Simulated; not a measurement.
# Si2Li2Ga2As4Nb2, PBEsol: a self-consistent calculation at fixed positions

Program: an electronic-structure code (development build), plane waves with its own PAW datasets. The cell is a stack of two films. It was generated, and needn't be a real material.

## Input

Lengths are in Å, energies in eV and positions fractional. Keys for the starting density, mixing and convergence are left out.

```yaml
crystal:
  lattice:
    - [3.795361, -0.020177, 0.078733]
    - [-1.919744, 4.295894, -0.072251]
    - [0.297403, -0.113593, 14.570201]
  atoms:
    - { symbol: Si, position: [0.356109, 0.270541, 0.174692] }
    - { symbol: Si, position: [0.652539, 0.903263, 0.423406] }
    - { symbol: Li, position: [0.698964, 0.920623, 0.06055] }
    - { symbol: Li, position: [0.015268, 0.606734, 0.305917] }
    - { symbol: Ga, position: [0.043803, 0.588984, 0.122913] }
    - { symbol: Ga, position: [0.335832, 0.263146, 0.359525] }
    - { symbol: As, position: [0.069695, 0.525417, 0.587201] }
    - { symbol: As, position: [0.763816, 0.96145, 0.609295] }
    - { symbol: Nb, position: [0.962699, 0.481106, 0.909839] }
    - { symbol: Nb, position: [0.147148, 0.796869, 0.728575] }
    - { symbol: As, position: [0.682906, 0.943462, 0.874826] }
    - { symbol: As, position: [0.391242, 0.375972, 0.769312] }
kpoints:
  mp_grid: { grid: [5, 4, 2], shift: [0.5, 0.5, 0.0] }
magnetization:
  spin_polarized: false
scf:
  occupations: { method: gaussian, width: 0.2015 }
  lower_state_search: "off"
hamiltonian:
  pseudopotentials: { kind: paw }
  xc: pbesol
basis:
  ecutwfc: 420
```

## Result

- Free energy: -37377.2651 eV per cell, -3114.7721 eV per atom (its zero depends on the PAW datasets)
- Energy extrapolated to zero smearing: -37377.1933 eV per cell
- Valence electrons: 126
- k-points at the start of the run: 20
- Spin: not polarised

Electrons near each atom are the smooth valence density's integral over a sphere (radii in Å: Si 1.40, Li 1.40, Ga 1.40, As 1.40, Nb 1.40). The spheres may overlap, only waves up to 11 Å⁻¹ are summed, and the values aren't ionic charges.

| Atom | Electrons |
|---|---|
| Si 1 | 3.11 |
| Si 2 | 2.97 |
| Li 3 | 2.73 |
| Li 4 | 2.76 |
| Ga 5 | 12.10 |
| Ga 6 | 11.96 |
| As 7 | 14.22 |
| As 8 | 14.17 |
| Nb 9 | 11.31 |
| Nb 10 | 11.63 |
| As 11 | 14.33 |
| As 12 | 14.27 |

Long-wave Fourier components of the smooth valence density, as its integral over the cell times exp(-iG·r), in electrons:

| h k l | d, Å | Re | Im |
|---|---|---|---|
| 0 0 1 | 14.560 | -1.70 | 33.5 |
| 0 0 2 | 7.280 | -12.8 | -1.69 |
| 0 0 3 | 4.853 | -1.54 | 5.02 |
| 0 1 0 | 4.285 | -12.2 | 4.80 |
| 0 1 -1 | 4.128 | 4.29 | -0.48 |
| 0 1 1 | 4.094 | -14.0 | 11.1 |
| 0 1 -2 | 3.718 | -15.6 | -2.15 |
| 0 1 2 | 3.669 | 20.6 | 11.0 |
| 0 0 4 | 3.640 | -36.2 | -13.5 |
| 1 -1 0 | 3.481 | -9.96 | 10.5 |
| 1 0 0 | 3.456 | 14.2 | -4.47 |
| 1 -1 1 | 3.420 | -23.0 | -3.06 |
| 1 0 1 | 3.386 | -6.35 | 7.44 |
| 1 -1 -1 | 3.353 | 3.93 | 0.09 |

This state isn't known to be the ground state.
